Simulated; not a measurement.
# Os4Se8, PBE: a self-consistent calculation at fixed positions

Program: an electronic-structure code (development build), plane waves with its own PAW datasets. The cell is disordered. It was generated, and needn't be a real material.

## Input

Lengths are in Å, energies in eV and positions fractional. Keys for the starting density, mixing and convergence are left out.

```yaml
crystal:
  lattice:
    - [6.151241, -0.319039, -0.532535]
    - [0.650131, 5.508107, -0.371201]
    - [0.395471, 0.289203, 6.581321]
  atoms:
    - { symbol: Os, position: [0.623935, 0.601778, 0.840802] }
    - { symbol: Os, position: [0.994934, 0.18473, 0.102128] }
    - { symbol: Os, position: [0.095727, 0.527089, 0.799904] }
    - { symbol: Os, position: [0.39544, 0.092301, 0.832048] }
    - { symbol: Se, position: [0.516595, 0.194772, 0.224139] }
    - { symbol: Se, position: [0.765367, 0.800848, 0.196509] }
    - { symbol: Se, position: [0.76931, 0.390451, 0.487514] }
    - { symbol: Se, position: [0.199187, 0.236051, 0.472195] }
    - { symbol: Se, position: [0.496988, 0.830656, 0.48806] }
    - { symbol: Se, position: [0.85284, 0.029328, 0.727578] }
    - { symbol: Se, position: [0.307755, 0.700804, 0.136467] }
    - { symbol: Se, position: [0.083593, 0.797364, 0.45679] }
kpoints:
  mp_grid: { grid: [3, 3, 3], shift: [0.0, 0.0, 0.0] }
magnetization:
  spin_polarized: false
scf:
  occupations: { method: fermi_dirac }
  lower_state_search: "off"
hamiltonian:
  pseudopotentials: { kind: paw }
  xc: pbe
basis:
  ecutwfc: 420
```

## Result

- Free energy: -89276.2334 eV per cell, -7439.6861 eV per atom (its zero depends on the PAW datasets)
- Energy extrapolated to zero smearing: -89276.0369 eV per cell
- Valence electrons: 192
- k-points at the start of the run: 14
- Spin: not polarised

Electrons near each atom are the smooth valence density's integral over a sphere (radii in Å: Os 1.40, Se 1.40). The spheres may overlap, only waves up to 11 Å⁻¹ are summed, and the values aren't ionic charges.

| Atom | Electrons |
|---|---|
| Os 1 | 14.43 |
| Os 2 | 14.45 |
| Os 3 | 14.45 |
| Os 4 | 14.41 |
| Se 5 | 15.02 |
| Se 6 | 15.05 |
| Se 7 | 15.01 |
| Se 8 | 15.08 |
| Se 9 | 15.13 |
| Se 10 | 14.91 |
| Se 11 | 14.93 |
| Se 12 | 15.16 |

Long-wave Fourier components of the smooth valence density, as its integral over the cell times exp(-iG·r), in electrons:

| h k l | d, Å | Re | Im |
|---|---|---|---|
| 0 0 1 | 6.596 | -12.4 | -4.23 |
| 1 0 0 | 6.165 | -0.61 | 0.84 |
| 0 1 0 | 5.544 | 12.5 | 4.33 |
| 1 0 -1 | 4.567 | -3.07 | -6.66 |
| 1 0 1 | 4.443 | -8.70 | 6.67 |
| 1 1 0 | 4.275 | -7.49 | -7.95 |
| 0 1 -1 | 4.274 | -7.19 | 7.51 |
| 0 1 1 | 4.215 | 0.40 | -6.15 |
| 1 -1 0 | 3.985 | -2.06 | 6.38 |
| 1 1 -1 | 3.638 | -3.08 | 13.4 |
| 1 1 1 | 3.539 | 5.06 | 2.52 |
| 1 -1 -1 | 3.422 | 9.87 | 11.4 |
| 1 -1 1 | 3.399 | 1.74 | 12.8 |
| 0 0 2 | 3.298 | -3.57 | 1.82 |

This state isn't known to be the ground state.
